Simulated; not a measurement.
# Nb3Mn3Si3, r2SCAN: a self-consistent calculation at fixed positions

Program: an electronic-structure code (development build), plane waves with its own PAW datasets. The cell is a slab in vacuum. It was generated, and needn't be a real material.

## Input

Lengths are in Å, energies in eV and positions fractional. Keys for the starting density, mixing and convergence are left out.

```yaml
crystal:
  lattice:
    - [3.462546, 0.0, 0.0]
    - [-0.07442, -6.577753, 0.0]
    - [0.0, 0.0, 13.706006]
  atoms:
    - { symbol: Nb, position: [0.345604, 0.592351, 0.302529] }
    - { symbol: Nb, position: [0.370863, 0.161515, 0.227188] }
    - { symbol: Nb, position: [0.435845, 0.480991, 0.056821] }
    - { symbol: Mn, position: [0.934307, 0.826244, 0.166644] }
    - { symbol: Mn, position: [0.93813, 0.301522, 0.353879] }
    - { symbol: Mn, position: [0.033365, 0.166352, 0.051069] }
    - { symbol: Si, position: [0.895009, 0.409399, 0.168646] }
    - { symbol: Si, position: [0.964291, 0.930585, 0.331301] }
    - { symbol: Si, position: [0.557658, 0.969701, 0.065771] }
kpoints:
  mp_grid: { grid: [5, 3, 1], shift: [0.5, 0.5, 0.0] }
magnetization:
  spin_polarized: false
scf:
  occupations: { method: fermi_dirac }
  lower_state_search: "off"
hamiltonian:
  pseudopotentials: { kind: paw }
  xc: r2scan
basis:
  ecutwfc: 500
```

## Result

- Free energy: -27312.2969 eV per cell, -3034.6997 eV per atom (its zero depends on the PAW datasets)
- Energy extrapolated to zero smearing: -27312.1361 eV per cell
- Valence electrons: 96
- k-points at the start of the run: 8
- Spin: not polarised

Electrons near each atom are the smooth valence density's integral over a sphere (radii in Å: Nb 1.40, Mn 1.40, Si 1.40). The spheres may overlap, only waves up to 11 Å⁻¹ are summed, and the values aren't ionic charges.

| Atom | Electrons |
|---|---|
| Nb 1 | 11.22 |
| Nb 2 | 11.60 |
| Nb 3 | 11.42 |
| Mn 4 | 14.77 |
| Mn 5 | 14.62 |
| Mn 6 | 15.11 |
| Si 7 | 4.28 |
| Si 8 | 3.47 |
| Si 9 | 4.02 |

Long-wave Fourier components of the smooth valence density, as the integral over the cell of the density times exp(-iG·r), in electrons:

| h k l | d, Å | Re | Im |
|---|---|---|---|
| 0 0 1 | 13.706 | 25.3 | -65.8 |
| 0 0 2 | 6.853 | -12.0 | -13.1 |
| 0 1 0 | 6.578 | -2.23 | -17.3 |
| 0 1 1 | 5.930 | -1.44 | -1.54 |
| 0 1 -1 | 5.930 | 13.6 | -4.01 |
| 0 1 2 | 4.745 | 5.97 | -19.0 |
| 0 1 -2 | 4.745 | -7.75 | 3.04 |
| 0 0 3 | 4.569 | 15.4 | -11.7 |
| 0 1 3 | 3.752 | -22.6 | -16.1 |
| 0 1 -3 | 3.752 | -4.35 | -21.0 |
| 1 0 0 | 3.462 | 16.4 | -6.88 |
| 0 0 4 | 3.426 | -4.33 | -19.7 |
| 1 0 1 | 3.357 | -2.61 | -13.7 |
| 1 0 -1 | 3.357 | 6.87 | 7.33 |

This state isn't known to be the ground state. Spin polarisation was switched off, and a magnetic state may lie much lower.
